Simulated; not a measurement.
# CuO2CrP4W2, r2SCAN: a self-consistent calculation at fixed positions

Program: an electronic-structure code (development build), plane waves with its own PAW datasets. The cell is a stack of two films. It was generated, and needn't be a real material.

## Input

Lengths are in Å, energies in eV and positions fractional. Keys for the starting density, mixing and convergence are left out.

```yaml
crystal:
  lattice:
    - [6.471036, -0.001491, -0.037341]
    - [-0.381801, 3.098493, -0.00767]
    - [-0.043037, -0.023823, 7.413943]
  atoms:
    - { symbol: Cu, position: [0.851891, 0.91774, 0.054607], spin: 1.0 }
    - { symbol: O, position: [0.127014, 0.901131, 0.099985] }
    - { symbol: O, position: [0.442278, 0.375455, 0.273624] }
    - { symbol: Cr, position: [0.351214, 0.434934, 0.022058], spin: -3.0 }
    - { symbol: P, position: [0.600644, 0.931224, 0.550673] }
    - { symbol: P, position: [0.610469, 0.529675, 0.816548] }
    - { symbol: P, position: [0.180947, 0.702978, 0.864385] }
    - { symbol: P, position: [0.981963, 0.750633, 0.489171] }
    - { symbol: W, position: [0.308091, 0.312946, 0.599603], spin: 1.0 }
    - { symbol: W, position: [0.864338, 0.18335, 0.711964], spin: -1.0 }
kpoints:
  mp_grid: { grid: [3, 6, 3], shift: [0.0, 0.0, 0.0] }
magnetization:
  spin_polarized: true
scf:
  occupations: { method: cold, width: 0.0173 }
hamiltonian:
  pseudopotentials: { kind: paw }
  xc: r2scan
basis:
  ecutwfc: 500
```

## Result

- Free energy: -34973.7282 eV per cell, -3497.3728 eV per atom (its zero depends on the PAW datasets)
- Energy extrapolated to zero smearing: -34973.7283 eV per cell
- Valence electrons: 93
- k-points at the start of the run: 28
- Spin: collinear
- Total spin moment of the cell: about -1.9 μB

Electrons near each atom are the smooth valence density's integral over a sphere (radii in Å: Cu 1.40, O 0.95, Cr 1.40, P 1.39, W 1.40). The spheres may overlap, only waves up to 11 Å⁻¹ are summed, and the values aren't ionic charges. The spin moments are the program's own, from other spheres that don't overlap.

| Atom | Electrons | Spin moment, μB |
|---|---|---|
| Cu 1 | 18.66 | 0.05 |
| O 2 | 5.68 | 0.03 |
| O 3 | 5.46 | 0.08 |
| Cr 4 | 14.12 | -1.73 |
| P 5 | 5.21 | 0.01 |
| P 6 | 5.30 | 0.04 |
| P 7 | 5.81 | 0.04 |
| P 8 | 4.75 | 0.00 |
| W 9 | 12.47 | 0.05 |
| W 10 | 13.21 | -0.02 |

Long-wave Fourier components of the smooth valence density, as its integral over the cell times exp(-iG·r), in electrons:

| h k l | d, Å | Re | Im |
|---|---|---|---|
| 0 0 1 | 7.413 | 16.8 | 10.4 |
| 1 0 0 | 6.422 | 4.70 | -2.37 |
| 1 0 -1 | 4.884 | 10.1 | 0.74 |
| 1 0 1 | 4.825 | 3.66 | 5.98 |
| 0 0 2 | 3.707 | 16.1 | -25.5 |
| 1 0 -2 | 3.228 | 2.56 | 2.59 |
| 2 0 0 | 3.211 | -9.07 | 30.3 |
| 1 0 2 | 3.193 | 2.81 | -11.9 |
| 0 1 0 | 3.098 | 3.88 | -6.23 |
| 2 0 -1 | 2.960 | -4.77 | 18.0 |
| 1 -1 0 | 2.935 | 28.9 | 9.84 |
| 2 0 1 | 2.933 | -6.11 | 5.75 |
| 0 1 -1 | 2.865 | -3.15 | 13.3 |
| 0 1 1 | 2.852 | 14.5 | 8.86 |

This state isn't known to be the ground state.
